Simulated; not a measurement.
# SbCl6Rb2, r2SCAN: a self-consistent calculation at fixed positions

Program: an electronic-structure code (development build), plane waves with its own PAW datasets. The cell is a slab in vacuum. It was generated, and needn't be a real material.

## Input

Lengths are in Å, energies in eV and positions fractional. Keys for the starting density, mixing and convergence are left out.

```yaml
crystal:
  lattice:
    - [7.020567, 0.0, 0.0]
    - [3.426113, -6.053739, 0.0]
    - [0.0, 0.0, 20.10114923]
  atoms:
    - { symbol: Sb, position: [0.830857, 0.832683, 0.5007018] }
    - { symbol: Cl, position: [0.149596, 0.687467, 0.43404456] }
    - { symbol: Cl, position: [0.009561, 0.518439, 0.55849797] }
    - { symbol: Cl, position: [0.498957, 0.02056, 0.56928043] }
    - { symbol: Cl, position: [0.68461, 0.181813, 0.42357916] }
    - { symbol: Cl, position: [0.002474, 0.010812, 0.57426222] }
    - { symbol: Cl, position: [0.680588, 0.678936, 0.43012346] }
    - { symbol: Rb, position: [0.50166, 0.515631, 0.57713861] }
    - { symbol: Rb, position: [0.184187, 0.153533, 0.4228614] }
kpoints:
  mp_grid: { grid: [3, 3, 1], shift: [0.5, 0.0, 0.0] }
magnetization:
  spin_polarized: false
scf:
  occupations: { method: gaussian, width: 0.0143 }
  lower_state_search: "off"
hamiltonian:
  pseudopotentials: { kind: paw }
  xc: r2scan
efield:
  axis: 3
  dipole_correction: true
basis:
  ecutwfc: 500
```

## Result

- Free energy: -19569.0380 eV per cell, -2174.3376 eV per atom (its zero depends on the PAW datasets)
- Energy extrapolated to zero smearing: -19569.0373 eV per cell
- Valence electrons: 75
- k-points at the start of the run: 5
- Spin: not polarised

Electrons near each atom are the smooth valence density's integral over a sphere (radii in Å: Sb 1.40, Cl 1.28, Rb 1.40). The spheres may overlap, only waves up to 11 Å⁻¹ are summed, and the values aren't ionic charges.

| Atom | Electrons |
|---|---|
| Sb 1 | 13.27 |
| Cl 2 | 6.29 |
| Cl 3 | 6.35 |
| Cl 4 | 6.24 |
| Cl 5 | 6.20 |
| Cl 6 | 6.22 |
| Cl 7 | 6.30 |
| Rb 8 | 7.44 |
| Rb 9 | 7.44 |

Long-wave Fourier components of the smooth valence density, as the integral over the cell of the density times exp(-iG·r), in electrons:

| h k l | d, Å | Re | Im |
|---|---|---|---|
| 0 0 1 | 20.101 | -67.9 | -0.36 |
| 0 0 2 | 10.051 | 49.0 | 0.47 |
| 0 0 3 | 6.700 | -24.5 | -0.24 |
| 1 0 0 | 6.110 | 6.55 | 10.3 |
| 0 1 0 | 6.054 | 7.04 | 10.8 |
| 1 1 0 | 6.037 | -5.59 | 10.4 |
| 1 0 1 | 5.846 | -6.58 | -11.6 |
| 1 0 -1 | 5.846 | -6.72 | -8.82 |
| 0 1 1 | 5.797 | -7.38 | -11.9 |
| 0 1 -1 | 5.797 | -5.83 | -9.88 |
| 1 1 1 | 5.782 | 5.27 | -8.94 |
| 1 1 -1 | 5.782 | 6.63 | -11.8 |
| 1 0 2 | 5.221 | 6.79 | 12.1 |
| 1 0 -2 | 5.221 | 6.95 | 7.58 |

This state isn't known to be the ground state.
